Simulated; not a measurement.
# Eu2As2O8, a composed functional: a self-consistent calculation at fixed positions

Program: an electronic-structure code (development build), plane waves with its own PAW datasets. The cell is strained, with displaced atoms. It was generated, and needn't be a real material.

## Input

Lengths are in Å, energies in eV and positions fractional. Keys for the starting density, mixing and convergence are left out.

```yaml
crystal:
  lattice:
    - [-3.370368, 3.629162, 3.138769]
    - [3.360878, -3.637979, 3.138012]
    - [3.556155, 3.823766, -3.148674]
  atoms:
    - { symbol: Eu, position: [0.872566, 0.122954, 0.745772] }
    - { symbol: Eu, position: [0.104547, 0.897602, 0.270962] }
    - { symbol: As, position: [0.619405, 0.365732, 0.226006] }
    - { symbol: As, position: [0.340899, 0.609818, 0.738249] }
    - { symbol: O, position: [0.309362, 0.23226, 0.067347] }
    - { symbol: O, position: [0.182597, 0.625853, 0.937397] }
    - { symbol: O, position: [0.653297, 0.180783, 0.396428] }
    - { symbol: O, position: [0.208629, 0.299158, 0.594335] }
    - { symbol: O, position: [0.707476, 0.778291, 0.901035] }
    - { symbol: O, position: [0.810369, 0.723865, 0.43933] }
    - { symbol: O, position: [0.318615, 0.777719, 0.562487] }
    - { symbol: O, position: [0.808946, 0.36685, 0.04808] }
kpoints:
  mp_grid: { grid: [4, 4, 4], shift: [0.5, 0.5, 0.5] }
magnetization:
  spin_polarized: false
scf:
  occupations: { method: fermi_dirac }
  lower_state_search: "off"
hamiltonian:
  pseudopotentials: { kind: paw }
  xc: { exchange: rpbe, correlation: lda }
basis:
  ecutwfc: 420
```

## Result

- Free energy: -32103.9915 eV per cell, -2675.3326 eV per atom (its zero depends on the PAW datasets)
- Energy extrapolated to zero smearing: -32103.7034 eV per cell
- Valence electrons: 112
- k-points at the start of the run: 32
- Spin: not polarised

Electrons near each atom are the smooth valence density's integral over a sphere (radii in Å: Eu 1.40, As 1.40, O 0.95). The spheres may overlap, only waves up to 11 Å⁻¹ are summed, and the values aren't ionic charges.

| Atom | Electrons |
|---|---|
| Eu 1 | 14.79 |
| Eu 2 | 14.71 |
| As 3 | 17.13 |
| As 4 | 17.67 |
| O 5 | 6.01 |
| O 6 | 5.86 |
| O 7 | 5.74 |
| O 8 | 6.27 |
| O 9 | 5.76 |
| O 10 | 5.89 |
| O 11 | 5.81 |
| O 12 | 5.87 |

Long-wave Fourier components of the smooth valence density, as its integral over the cell times exp(-iG·r), in electrons:

| h k l | d, Å | Re | Im |
|---|---|---|---|
| 0 0 1 | 5.201 | -0.43 | 1.49 |
| 1 -1 0 | 4.939 | -0.24 | 0.75 |
| 0 1 -1 | 4.805 | -0.15 | -1.20 |
| 1 0 0 | 4.793 | 2.58 | -0.89 |
| 1 0 -1 | 4.653 | -8.87 | 0.94 |
| 0 1 0 | 4.639 | -3.16 | -2.10 |
| 1 -1 1 | 3.723 | -51.2 | -3.80 |
| 1 -1 -1 | 3.455 | 48.1 | -0.46 |
| 1 1 -1 | 3.138 | -1.46 | 0.88 |
| 0 1 -2 | 2.960 | 10.1 | -2.99 |
| 1 0 1 | 2.951 | 8.66 | 4.72 |
| 1 -2 1 | 2.858 | 11.7 | 0.05 |
| 2 -1 0 | 2.856 | 11.2 | 0.89 |
| 1 0 -2 | 2.854 | 11.6 | -4.60 |

A later search on this cell and these settings reached a state 2.4 meV per atom lower, so the state above isn't the ground state.
